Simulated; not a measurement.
# CoO2H2, a composed functional: a self-consistent calculation at fixed positions

Program: an electronic-structure code (development build), plane waves with its own PAW datasets. The cell is strained, with displaced atoms. It was generated, and needn't be a real material.

## Input

Lengths are in Å, energies in eV and positions fractional. Keys for the starting density, mixing and convergence are left out.

```yaml
crystal:
  lattice:
    - [3.189555, 0.000321, 0.046284]
    - [-1.594499, 2.764041, 0.037106]
    - [0.067595, 0.101601, 4.691735]
  atoms:
    - { symbol: Co, position: [0.972296, 0.988459, 0.996179], spin: 3.0 }
    - { symbol: O, position: [0.322553, 0.642351, 0.229132] }
    - { symbol: O, position: [0.678687, 0.37764, 0.781156] }
    - { symbol: H, position: [0.291891, 0.595879, 0.439488] }
    - { symbol: H, position: [0.67515, 0.3376, 0.570113] }
kpoints:
  mp_grid: { grid: [6, 6, 4], shift: [0, 0, 0] }
magnetization:
  spin_polarized: true
scf:
  occupations: { method: fermi_dirac }
hamiltonian:
  pseudopotentials: { kind: paw }
  xc:
    exchange: hjs_pbesol
    correlation: pbesol
    exx: { coeff: 0.181, omega: 0.193 }
basis:
  ecutwfc: 420
```

## Result

- Free energy: -6254.4231 eV per cell, -1250.8846 eV per atom (its zero depends on the PAW datasets)
- Energy extrapolated to zero smearing: -6254.4231 eV per cell
- Valence electrons: 31
- k-points at the start of the run: 76
- Spin: collinear
- Total spin moment of the cell: about 3.0 μB

Electrons near each atom are the smooth valence density's integral over a sphere (radii in Å: Co 1.39, O 0.95, H 0.66). The spheres may overlap, only waves up to 11 Å⁻¹ are summed, and the values aren't ionic charges. The spin moments are the program's own, from other spheres that don't overlap.

| Atom | Electrons | Spin moment, μB |
|---|---|---|
| Co 1 | 16.42 | 2.58 |
| O 2 | 5.84 | 0.06 |
| O 3 | 5.85 | 0.06 |
| H 4 | 1.00 | 0.00 |
| H 5 | 0.97 | 0.00 |

Long-wave Fourier components of the smooth valence density, as the integral over the cell of the density times exp(-iG·r), in electrons:

| h k l | d, Å | Re | Im |
|---|---|---|---|
| 0 0 1 | 4.687 | 15.1 | 0.31 |
| 1 -1 0 | 2.763 | 8.38 | 1.07 |
| 0 1 0 | 2.762 | 5.58 | 1.10 |
| 1 0 0 | 2.761 | 7.72 | 2.04 |
| 1 0 1 | 2.429 | 3.49 | 2.44 |
| 0 1 1 | 2.426 | 16.5 | 0.73 |
| 1 -1 1 | 2.383 | 17.8 | 1.47 |
| 1 -1 -1 | 2.376 | 3.70 | 0.19 |
| 0 0 2 | 2.344 | 4.20 | 0.95 |
| 0 1 -1 | 2.336 | 4.87 | 0.74 |
| 1 0 -1 | 2.332 | 17.2 | 1.85 |
| 1 0 2 | 1.829 | 9.59 | 1.91 |
| 0 1 2 | 1.827 | 12.8 | 0.42 |
| 1 -1 2 | 1.790 | 11.3 | 1.36 |

This state isn't known to be the ground state. A hybrid can settle in a wrong state on a partly filled d or f shell, so these values are doubtful.
